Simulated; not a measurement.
# Ru2Si2Pr, r2SCAN: a self-consistent calculation at fixed positions

Program: an electronic-structure code (development build), plane waves with its own PAW datasets. The cell is a known structure type with other elements put in, then strained and with its atoms displaced. It was generated, and needn't be a real material.

## Input

Lengths are in Å, energies in eV and positions fractional. Keys for the starting density, mixing and convergence are left out.

```yaml
crystal:
  lattice:
    - [0.042576, 4.132086, -0.011122]
    - [4.174448, 0.042576, 0.149498]
    - [1.937041, 2.100087, -4.616608]
  atoms:
    - { symbol: Ru, position: [0.741917, 0.280475, 0.499667], spin: 2, spin_axis: [0.35679, 0.38682, -0.85034] }
    - { symbol: Ru, position: [0.165539, 0.750726, 0.535456], spin: -2, spin_axis: [0.35679, 0.38682, -0.85034] }
    - { symbol: Si, position: [0.385021, 0.394089, 0.221295] }
    - { symbol: Si, position: [0.615756, 0.641328, 0.760425] }
    - { symbol: Pr, position: [0.973087, 0.042501, 0.956554], spin: 2, spin_axis: [0.35679, 0.38682, -0.85034] }
kpoints:
  mp_grid: { grid: [5, 5, 4], shift: [0.0, 0.5, 0.5] }
magnetization:
  noncollinear: true
  spin_orbit: false
scf:
  occupations: { method: fermi_dirac }
hamiltonian:
  pseudopotentials: { kind: paw }
  xc: r2scan
basis:
  ecutwfc: 500
```

## Result

- Free energy: -20010.8854 eV per cell, -4002.1771 eV per atom (its zero depends on the PAW datasets)
- Energy extrapolated to zero smearing: -20010.8057 eV per cell
- Valence electrons: 53
- k-points at the start of the run: 50
- Spin: spinor wavefunctions
- Total spin moment of the cell: about (0.8, 0.8, -1.8) μB

Electrons near each atom are the smooth valence density's integral over a sphere (radii in Å: Ru 1.40, Si 1.40, Pr 1.40). The spheres may overlap, only waves up to 11 Å⁻¹ are summed, and the values aren't ionic charges. The spin moments are the program's own, under a smooth weight round each atom that overlaps its neighbours', so an atom can show some of a neighbour's spin and they needn't add up to the total.

| Atom | Electrons | Spin moment (x, y, z), μB |
|---|---|---|
| Ru 1 | 15.50 | -0.01, -0.01, 0.02 |
| Ru 2 | 15.61 | -0.02, -0.02, 0.04 |
| Si 3 | 3.91 | 0.01, 0.01, -0.01 |
| Si 4 | 4.57 | 0.00, 0.00, -0.01 |
| Pr 5 | 10.60 | 0.66, 0.72, -1.58 |

Long-wave Fourier components of the smooth valence density, as its integral over the cell times exp(-iG·r), in electrons:

| h k l | d, Å | Re | Im |
|---|---|---|---|
| 0 0 1 | 4.677 | -16.3 | 5.32 |
| 0 1 0 | 3.912 | 2.43 | -1.50 |
| 1 0 1 | 3.788 | 1.04 | 2.53 |
| 1 0 0 | 3.770 | 9.89 | 2.88 |
| 0 1 1 | 3.707 | 4.06 | 0.27 |
| 1 1 1 | 2.964 | -11.1 | -0.73 |
| 1 -1 0 | 2.903 | -10.4 | -4.65 |
| 0 1 -1 | 2.587 | 7.99 | -2.34 |
| 1 1 0 | 2.558 | 19.6 | 2.58 |
| 1 -1 1 | 2.530 | 18.9 | 7.24 |
| 1 0 2 | 2.497 | 3.92 | 2.74 |
| 1 0 -1 | 2.481 | -0.40 | -2.62 |
| 1 1 2 | 2.452 | 19.2 | 1.29 |
| 0 1 2 | 2.414 | 6.06 | 0.42 |

This state isn't known to be the ground state. An open f shell has many self-consistent states, and a run often ends in a higher one.
